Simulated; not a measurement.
# Cd4Fe4Ge3, r2SCAN +U: a self-consistent calculation at fixed positions

Program: an electronic-structure code (development build), plane waves with its own PAW datasets. The cell is a crystal's, with a point defect. It was generated, and needn't be a real material.

## Input

Lengths are in Å, energies in eV and positions fractional. Keys for the starting density, mixing and convergence are left out.

```yaml
crystal:
  lattice:
    - [-5.458822, 0.052776, 0.0651]
    - [-0.0651, -0.025415, 5.436156]
    - [2.644084, 5.465832, 2.660113]
  atoms:
    - { symbol: Cd, position: [0.623092, 0.397073, 0.72158] }
    - { symbol: Cd, position: [0.111839, 0.851189, 0.743771] }
    - { symbol: Cd, position: [0.889502, 0.65136, 0.25629] }
    - { symbol: Cd, position: [0.376553, 0.091666, 0.246884] }
    - { symbol: Fe, position: [0.872063, 0.118042, 0.258025], spin: 4.0 }
    - { symbol: Fe, position: [0.367745, 0.665501, 0.235883], spin: 4.0 }
    - { symbol: Fe, position: [0.614113, 0.836758, 0.76942], spin: 4.0 }
    - { symbol: Fe, position: [0.154264, 0.404408, 0.756088], spin: 4.0 }
    - { symbol: Ge, position: [0.025997, 0.984903, 0.029278] }
    - { symbol: Ge, position: [0.496, 0.513866, 0.005828] }
    - { symbol: Ge, position: [0.734718, 0.735402, 0.533694] }
kpoints:
  mp_grid: { grid: [4, 4, 3], shift: [0.0, 0.0, 0.0] }
magnetization:
  spin_polarized: true
scf:
  occupations: { method: fermi_dirac }
hamiltonian:
  pseudopotentials: { kind: paw }
  xc: r2scan
  hubbard: { projectors: atomic, sites: [{ species: Fe, l: d, u_eff: 3.56 }] }
basis:
  ecutwfc: 500
```

## Result

- Free energy: -63902.2350 eV per cell, -5809.2941 eV per atom (its zero depends on the PAW datasets)
- Energy extrapolated to zero smearing: -63902.1916 eV per cell
- Valence electrons: 186
- k-points at the start of the run: 26
- Spin: collinear
- Total spin moment of the cell: about 10.9 μB

Electrons near each atom are the smooth valence density's integral over a sphere (radii in Å: Cd 1.40, Fe 1.40, Ge 1.40). The spheres may overlap, only waves up to 11 Å⁻¹ are summed, and the values aren't ionic charges. The spin moments are the program's own, from other spheres that don't overlap.

| Atom | Electrons | Spin moment, μB |
|---|---|---|
| Cd 1 | 19.52 | 0.01 |
| Cd 2 | 19.47 | 0.01 |
| Cd 3 | 19.40 | 0.01 |
| Cd 4 | 19.55 | 0.01 |
| Fe 5 | 15.73 | 2.67 |
| Fe 6 | 16.25 | 2.39 |
| Fe 7 | 16.11 | 2.47 |
| Fe 8 | 15.87 | 2.59 |
| Ge 9 | 14.40 | -0.03 |
| Ge 10 | 14.16 | -0.04 |
| Ge 11 | 14.74 | -0.04 |

Long-wave Fourier components of the smooth valence density, as its integral over the cell times exp(-iG·r), in electrons:

| h k l | d, Å | Re | Im |
|---|---|---|---|
| 0 0 1 | 5.504 | 11.0 | -0.44 |
| 1 0 0 | 4.927 | -1.92 | 6.90 |
| 0 1 0 | 4.892 | -1.28 | 28.7 |
| 0 1 1 | 4.855 | 0.19 | -23.3 |
| 1 0 -1 | 4.852 | 1.86 | -12.1 |
| 1 1 0 | 3.898 | 12.6 | -2.19 |
| 1 -1 -1 | 3.805 | 10.9 | -4.56 |
| 1 1 1 | 3.192 | 22.6 | 4.56 |
| 1 1 -1 | 3.171 | 28.2 | -4.50 |
| 1 -1 0 | 3.160 | 27.6 | -9.96 |
| 1 -1 -2 | 3.101 | 39.0 | 14.4 |
| 1 0 1 | 3.073 | -2.55 | -17.9 |
| 0 1 -1 | 3.055 | 4.48 | 8.97 |
| 0 1 2 | 3.028 | 0.05 | 0.83 |

A later search on this cell and these settings reached a state 6.6 meV per atom lower, so the state above isn't the ground state.
